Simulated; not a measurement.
# Li2Tb2P2Te8, PBE +U: a self-consistent calculation at fixed positions

Program: an electronic-structure code (development build), plane waves with its own PAW datasets. The cell is a known structure type with other elements put in, then strained and with its atoms displaced. It was generated, and needn't be a real material.

## Input

Lengths are in Å, energies in eV and positions fractional. Keys for the starting density, mixing and convergence are left out.

```yaml
crystal:
  lattice:
    - [-11.063332, -0.004523, 0.027618]
    - [-0.010721, -5.479491, 3.407588]
    - [-0.00626, 5.448667, 3.35814]
  atoms:
    - { symbol: Li, position: [0.515159, 0.583323, 0.614984] }
    - { symbol: Li, position: [0.008203, 0.589524, 0.562607] }
    - { symbol: Tb, position: [0.506297, 0.116421, 0.090015] }
    - { symbol: Tb, position: [0.007471, 0.146639, 0.111283] }
    - { symbol: P, position: [0.228791, 0.418037, 0.826732] }
    - { symbol: P, position: [0.77255, 0.861532, 0.3992] }
    - { symbol: Te, position: [0.728958, 0.927336, 0.755555] }
    - { symbol: Te, position: [0.264032, 0.81622, 0.911107] }
    - { symbol: Te, position: [0.241253, 0.411974, 0.243757] }
    - { symbol: Te, position: [0.736638, 0.178744, 0.403698] }
    - { symbol: Te, position: [0.58095, 0.635905, 0.201739] }
    - { symbol: Te, position: [0.435563, 0.244638, 0.705278] }
    - { symbol: Te, position: [0.931251, 0.668934, 0.238446] }
    - { symbol: Te, position: [0.080325, 0.242834, 0.651527] }
kpoints:
  mp_grid: { grid: [2, 3, 3], shift: [0.5, 0.0, 0.0] }
magnetization:
  spin_polarized: false
scf:
  occupations: { method: fermi_dirac }
hamiltonian:
  pseudopotentials: { kind: paw }
  xc: pbe
  hubbard:
    projectors: all-electron-ortho-atomic
    sites: [{ species: Tb, l: f, u_eff: 3.47 }]
basis:
  ecutwfc: 420
```

## Result

- Free energy: -77636.0560 eV per cell, -5545.4326 eV per atom (its zero depends on the PAW datasets)
- Energy extrapolated to zero smearing: -77635.9070 eV per cell
- Valence electrons: 182
- k-points at the start of the run: 9
- Spin: not polarised

Electrons near each atom are the smooth valence density's integral over a sphere (radii in Å: Li 1.40, Tb 1.40, P 1.39, Te 1.40). The spheres may overlap, only waves up to 11 Å⁻¹ are summed, and the values aren't ionic charges.

| Atom | Electrons |
|---|---|
| Li 1 | 2.55 |
| Li 2 | 2.71 |
| Tb 3 | 16.79 |
| Tb 4 | 16.78 |
| P 5 | 5.21 |
| P 6 | 5.84 |
| Te 7 | 14.38 |
| Te 8 | 14.16 |
| Te 9 | 14.12 |
| Te 10 | 14.50 |
| Te 11 | 14.14 |
| Te 12 | 14.18 |
| Te 13 | 14.46 |
| Te 14 | 14.55 |

Eigenvalues of the Hubbard occupation matrices (for one spin):

- Tb 3 4f: 0.01 0.02 0.28 1.00 1.00 1.00 1.00
- Tb 4 4f: 0.01 0.01 0.32 1.00 1.00 1.00 1.00

Long-wave Fourier components of the smooth valence density, as its integral over the cell times exp(-iG·r), in electrons:

| h k l | d, Å | Re | Im |
|---|---|---|---|
| 1 0 0 | 11.063 | -2.76 | 0.26 |
| 0 1 0 | 5.776 | 14.1 | -26.0 |
| 0 0 1 | 5.729 | 15.2 | -18.3 |
| 2 0 0 | 5.532 | 8.63 | -11.1 |
| 0 1 -1 | 5.464 | 6.58 | -8.21 |
| 1 1 0 | 5.130 | -17.8 | 20.1 |
| 1 -1 0 | 5.110 | 10.8 | 21.4 |
| 1 0 1 | 5.095 | 6.78 | -26.4 |
| 1 0 -1 | 5.080 | -22.3 | -10.8 |
| 1 1 -1 | 4.901 | 5.65 | -9.33 |
| 1 -1 1 | 4.897 | -7.09 | -10.2 |
| 2 1 0 | 4.004 | -8.32 | -20.4 |
| 2 0 1 | 3.987 | 13.8 | -13.1 |
| 2 -1 0 | 3.986 | 5.71 | 21.3 |

This state isn't known to be the ground state.
